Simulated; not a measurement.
# O14, r2SCAN: a self-consistent calculation at fixed positions

Program: an electronic-structure code (development build), plane waves with its own PAW datasets. The cell is a known structure type with other elements put in, then strained and with its atoms displaced. It was generated, and needn't be a real material.

## Input

Lengths are in Å, energies in eV and positions fractional. Keys for the starting density, mixing and convergence are left out.

```yaml
crystal:
  lattice:
    - [5.58911, -0.032519, -0.012788]
    - [-0.019233, 3.375605, -0.001883]
    - [-0.016032, -0.003991, 6.928561]
  atoms:
    - { symbol: O, position: [0.330692, 0.032853, 0.986288] }
    - { symbol: O, position: [0.668683, 0.989768, 0.004556] }
    - { symbol: O, position: [0.29876, 0.985837, 0.49321] }
    - { symbol: O, position: [0.702688, 0.988563, 0.501388] }
    - { symbol: O, position: [0.517344, 0.455355, 0.247634] }
    - { symbol: O, position: [0.496888, 0.483452, 0.763664] }
    - { symbol: O, position: [0.492843, 0.485239, 0.002941] }
    - { symbol: O, position: [0.473228, 0.506504, 0.485279] }
    - { symbol: O, position: [0.974084, 0.469003, 0.009871] }
    - { symbol: O, position: [0.026963, 0.506865, 0.492143] }
    - { symbol: O, position: [0.003227, 0.977705, 0.00531] }
    - { symbol: O, position: [0.011089, 0.966297, 0.514035] }
    - { symbol: O, position: [0.98741, 0.993445, 0.244526] }
    - { symbol: O, position: [0.001814, 0.017505, 0.74984] }
kpoints:
  mp_grid: { grid: [3, 5, 3], shift: [0.0, 0.5, 0.5] }
magnetization:
  spin_polarized: false
scf:
  occupations: { method: gaussian, width: 0.0131 }
  lower_state_search: "off"
hamiltonian:
  pseudopotentials: { kind: paw }
  xc: r2scan
basis:
  ecutwfc: 500
```

## Result

- Free energy: -7889.9192 eV per cell, -563.5657 eV per atom (its zero depends on the PAW datasets)
- Energy extrapolated to zero smearing: -7889.9182 eV per cell
- Valence electrons: 84
- k-points at the start of the run: 23
- Spin: not polarised

Electrons near each atom are the smooth valence density's integral over a sphere (radii in Å: O 0.95). The spheres may overlap, only waves up to 11 Å⁻¹ are summed, and the values aren't ionic charges.

| Atom | Electrons |
|---|---|
| O 1 | 5.24 |
| O 2 | 5.21 |
| O 3 | 5.29 |
| O 4 | 5.20 |
| O 5 | 5.29 |
| O 6 | 5.23 |
| O 7 | 5.28 |
| O 8 | 5.18 |
| O 9 | 5.31 |
| O 10 | 5.37 |
| O 11 | 5.40 |
| O 12 | 5.51 |
| O 13 | 5.25 |
| O 14 | 5.29 |

Long-wave Fourier components of the smooth valence density, as its integral over the cell times exp(-iG·r), in electrons:

| h k l | d, Å | Re | Im |
|---|---|---|---|
| 0 0 1 | 6.928 | 0.76 | -0.81 |
| 1 0 0 | 5.589 | 2.17 | -0.74 |
| 1 0 -1 | 4.360 | -3.55 | 2.32 |
| 1 0 1 | 4.340 | -0.91 | 2.66 |
| 0 0 2 | 3.464 | 26.2 | 0.65 |
| 0 1 0 | 3.375 | 8.78 | -1.35 |
| 0 1 -1 | 3.036 | -0.09 | -4.19 |
| 0 1 1 | 3.033 | -0.24 | -1.97 |
| 1 0 -2 | 2.951 | 0.15 | 0.98 |
| 1 0 2 | 2.938 | 3.12 | -4.57 |
| 1 -1 0 | 2.904 | 17.8 | -1.77 |
| 1 1 0 | 2.875 | 16.6 | 2.79 |
| 2 0 0 | 2.794 | 27.6 | 0.77 |
| 1 -1 -1 | 2.680 | 1.22 | -1.80 |

This state isn't known to be the ground state.
